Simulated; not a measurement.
# Ni2Al4O8, r2SCAN: a self-consistent calculation at fixed positions

Program: an electronic-structure code (development build), plane waves with its own PAW datasets. The cell is a known structure type with other elements put in, at an estimated volume. It was generated, and needn't be a real material.

## Input

Lengths are in Å, energies in eV and positions fractional. Keys for the starting density, mixing and convergence are left out.

```yaml
crystal:
  lattice:
    - [0.0, 4.0054976, 4.0054976]
    - [4.0054976, 0.0, 4.0054976]
    - [4.0054976, 4.0054976, 0.0]
  atoms:
    - { symbol: Ni, position: [0.125, 0.125, 0.125] }
    - { symbol: Ni, position: [0.875, 0.875, 0.875] }
    - { symbol: Al, position: [0.5, 0.5, 0.5] }
    - { symbol: Al, position: [0.0, 0.5, 0.5] }
    - { symbol: Al, position: [0.5, 0.5, 0.0] }
    - { symbol: Al, position: [0.5, 0.0, 0.5] }
    - { symbol: O, position: [0.2637, 0.2637, 0.2637] }
    - { symbol: O, position: [0.2911, 0.7363, 0.7363] }
    - { symbol: O, position: [0.2637, 0.2637, 0.7089] }
    - { symbol: O, position: [0.7363, 0.2911, 0.7363] }
    - { symbol: O, position: [0.7089, 0.2637, 0.2637] }
    - { symbol: O, position: [0.7363, 0.7363, 0.7363] }
    - { symbol: O, position: [0.2637, 0.7089, 0.2637] }
    - { symbol: O, position: [0.7363, 0.7363, 0.2911] }
kpoints:
  mp_grid: { grid: [4, 4, 4], shift: [0.0, 0.0, 0.0] }
magnetization:
  spin_polarized: false
scf:
  occupations: { method: cold, width: 0.0192 }
  lower_state_search: "off"
hamiltonian:
  pseudopotentials: { kind: paw }
  xc: r2scan
basis:
  ecutwfc: 500
```

## Result

- Free energy: -18413.9170 eV per cell, -1315.2798 eV per atom (its zero depends on the PAW datasets)
- Energy extrapolated to zero smearing: -18413.9170 eV per cell
- Valence electrons: 96
- k-points at the start of the run: 8
- Spin: not polarised

Electrons near each atom are the smooth valence density's integral over a sphere (radii in Å: Ni 1.38, Al 1.40, O 0.95). The spheres may overlap, only waves up to 11 Å⁻¹ are summed, and the values aren't ionic charges.

| Atom | Electrons |
|---|---|
| Ni 1 | 17.98 |
| Ni 2 | 17.98 |
| Al 3 | 3.98 |
| Al 4 | 3.98 |
| Al 5 | 3.98 |
| Al 6 | 3.98 |
| O 7 | 5.91 |
| O 8 | 5.91 |
| O 9 | 5.91 |
| O 10 | 5.91 |
| O 11 | 5.91 |
| O 12 | 5.91 |
| O 13 | 5.91 |
| O 14 | 5.91 |

Long-wave Fourier components of the smooth valence density, as its integral over the cell times exp(-iG·r), in electrons:

| h k l | d, Å | Re | Im |
|---|---|---|---|
| 0 0 1 | 4.625 | 13.8 | 0.00 |
| 0 1 0 | 4.625 | 13.8 | 0.00 |
| 1 0 0 | 4.625 | 13.8 | 0.00 |
| 1 1 1 | 4.625 | -13.8 | 0.00 |
| 0 1 -1 | 2.832 | 27.3 | 0.00 |
| 1 0 -1 | 2.832 | 27.3 | 0.00 |
| 1 1 2 | 2.832 | -27.3 | 0.00 |
| 1 -1 0 | 2.832 | 27.3 | 0.00 |
| 1 2 1 | 2.832 | -27.3 | 0.00 |
| 2 1 1 | 2.832 | -27.3 | 0.00 |
| 0 1 2 | 2.415 | -15.8 | 0.00 |
| 0 2 1 | 2.415 | -15.8 | 0.00 |
| 1 0 2 | 2.415 | -15.8 | 0.00 |
| 1 1 -1 | 2.415 | 15.8 | 0.00 |

This state isn't known to be the ground state.
